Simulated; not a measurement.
# Au4Bi2, r2SCAN: a self-consistent calculation at fixed positions

Program: an electronic-structure code (development build), plane waves with its own PAW datasets. The cell is a crystal's, with a point defect. It was generated, and needn't be a real material.

## Input

Lengths are in Å, energies in eV and positions fractional. Keys for the starting density, mixing and convergence are left out.

```yaml
crystal:
  lattice:
    - [-0.002827, 3.964176, 3.970824]
    - [3.912414, 0.020682, 3.947315]
    - [3.906762, 3.935014, 0.026334]
  atoms:
    - { symbol: Au, position: [0.94268, 0.081088, 0.983381] }
    - { symbol: Bi, position: [0.177193, 0.287057, 0.215616] }
    - { symbol: Au, position: [0.562736, 0.619544, 0.637318] }
    - { symbol: Bi, position: [0.155262, 0.591195, 0.634633] }
    - { symbol: Au, position: [0.655985, 0.601618, 0.056783] }
    - { symbol: Au, position: [0.587559, 0.111387, 0.638505] }
kpoints:
  mp_grid: { grid: [4, 4, 4], shift: [0.0, 0.0, 0.0] }
magnetization:
  spin_polarized: false
scf:
  occupations: { method: methfessel_paxton, width: 0.0531 }
  lower_state_search: "off"
hamiltonian:
  pseudopotentials: { kind: paw }
  xc: r2scan
basis:
  ecutwfc: 500
```

## Result

- Free energy: -77471.7803 eV per cell, -12911.9634 eV per atom (its zero depends on the PAW datasets)
- Energy extrapolated to zero smearing: -77471.7802 eV per cell
- Valence electrons: 106
- k-points at the start of the run: 36
- Spin: not polarised

Electrons near each atom are the smooth valence density's integral over a sphere (radii in Å: Au 1.40, Bi 1.40). The spheres may overlap, only waves up to 11 Å⁻¹ are summed, and the values aren't ionic charges.

| Atom | Electrons |
|---|---|
| Au 1 | 17.82 |
| Bi 2 | 12.85 |
| Au 3 | 18.17 |
| Bi 4 | 13.30 |
| Au 5 | 18.15 |
| Au 6 | 18.06 |

Long-wave Fourier components of the smooth valence density, as its integral over the cell times exp(-iG·r), in electrons:

| h k l | d, Å | Re | Im |
|---|---|---|---|
| 1 0 0 | 4.561 | -10.2 | 12.9 |
| 1 1 1 | 4.557 | -4.98 | -11.4 |
| 0 1 0 | 4.526 | -10.1 | -2.51 |
| 0 0 1 | 4.517 | 4.78 | 16.9 |
| 1 1 0 | 3.946 | 4.79 | -7.98 |
| 1 0 1 | 3.939 | 10.6 | -3.89 |
| 0 1 1 | 3.911 | -3.73 | -3.41 |
| 2 1 1 | 2.805 | 20.4 | 10.3 |
| 1 2 1 | 2.779 | 12.4 | -5.12 |
| 1 -1 0 | 2.778 | 15.6 | 14.3 |
| 1 0 -1 | 2.777 | 21.6 | 20.3 |
| 1 1 2 | 2.772 | 16.5 | -4.90 |
| 0 1 -1 | 2.770 | 11.9 | -5.05 |
| 2 2 1 | 2.385 | 26.7 | -8.80 |

This state isn't known to be the ground state.
